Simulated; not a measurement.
# Ca2Sn2Ni2Co, r2SCAN: a self-consistent calculation at fixed positions

Program: an electronic-structure code (development build), plane waves with its own PAW datasets. The cell is a crystal's, with a point defect. It was generated, and needn't be a real material.

## Input

Lengths are in Å, energies in eV and positions fractional. Keys for the starting density, mixing and convergence are left out.

```yaml
crystal:
  lattice:
    - [-3.166148, -0.020773, 3.256356]
    - [3.120147, -0.082551, 3.210355]
    - [-0.061777, 6.473242, -0.103324]
  atoms:
    - { symbol: Ca, position: [0.96418, 0.522841, 0.260195] }
    - { symbol: Ca, position: [0.518411, 0.019199, 0.780064] }
    - { symbol: Sn, position: [0.013553, 0.988942, 0.983319] }
    - { symbol: Sn, position: [0.507659, 0.547282, 0.517408] }
    - { symbol: Ni, position: [0.983713, 0.993596, 0.516289] }
    - { symbol: Ni, position: [0.517137, 0.529215, 0.995366] }
    - { symbol: Co, position: [0.542301, 0.878782, 0.202572] }
kpoints:
  mp_grid: { grid: [4, 4, 3], shift: [0.5, 0.5, 0.0] }
magnetization:
  spin_polarized: false
scf:
  occupations: { method: fermi_dirac }
  lower_state_search: "off"
hamiltonian:
  pseudopotentials: { kind: paw }
  xc: r2scan
basis:
  ecutwfc: 500
```

## Result

- Free energy: -32537.8400 eV per cell, -4648.2629 eV per atom (its zero depends on the PAW datasets)
- Energy extrapolated to zero smearing: -32537.7247 eV per cell
- Valence electrons: 101
- k-points at the start of the run: 24
- Spin: not polarised

Electrons near each atom are the smooth valence density's integral over a sphere (radii in Å: Ca 1.40, Sn 1.40, Ni 1.38, Co 1.39). The spheres may overlap, only waves up to 11 Å⁻¹ are summed, and the values aren't ionic charges.

| Atom | Electrons |
|---|---|
| Ca 1 | 8.90 |
| Ca 2 | 8.99 |
| Sn 3 | 12.46 |
| Sn 4 | 12.42 |
| Ni 5 | 17.34 |
| Ni 6 | 17.84 |
| Co 7 | 16.94 |

Long-wave Fourier components of the smooth valence density, as its integral over the cell times exp(-iG·r), in electrons:

| h k l | d, Å | Re | Im |
|---|---|---|---|
| 0 0 1 | 6.470 | 5.80 | -10.4 |
| 1 0 0 | 4.540 | -14.4 | 9.39 |
| 0 1 0 | 4.473 | 11.4 | 17.8 |
| 0 1 -1 | 3.743 | -16.6 | -1.92 |
| 1 0 -1 | 3.731 | -20.2 | -1.06 |
| 1 0 1 | 3.702 | -12.1 | 0.95 |
| 0 1 1 | 3.618 | 3.96 | 6.94 |
| 0 0 2 | 3.235 | 22.5 | -6.54 |
| 1 1 0 | 3.232 | 21.0 | -10.5 |
| 1 -1 0 | 3.143 | 26.4 | 11.7 |
| 1 1 -1 | 2.929 | 3.34 | -18.8 |
| 1 1 1 | 2.855 | -10.8 | 9.09 |
| 1 -1 1 | 2.849 | 5.57 | 9.41 |
| 1 -1 -1 | 2.805 | -10.2 | -8.58 |

This state isn't known to be the ground state.
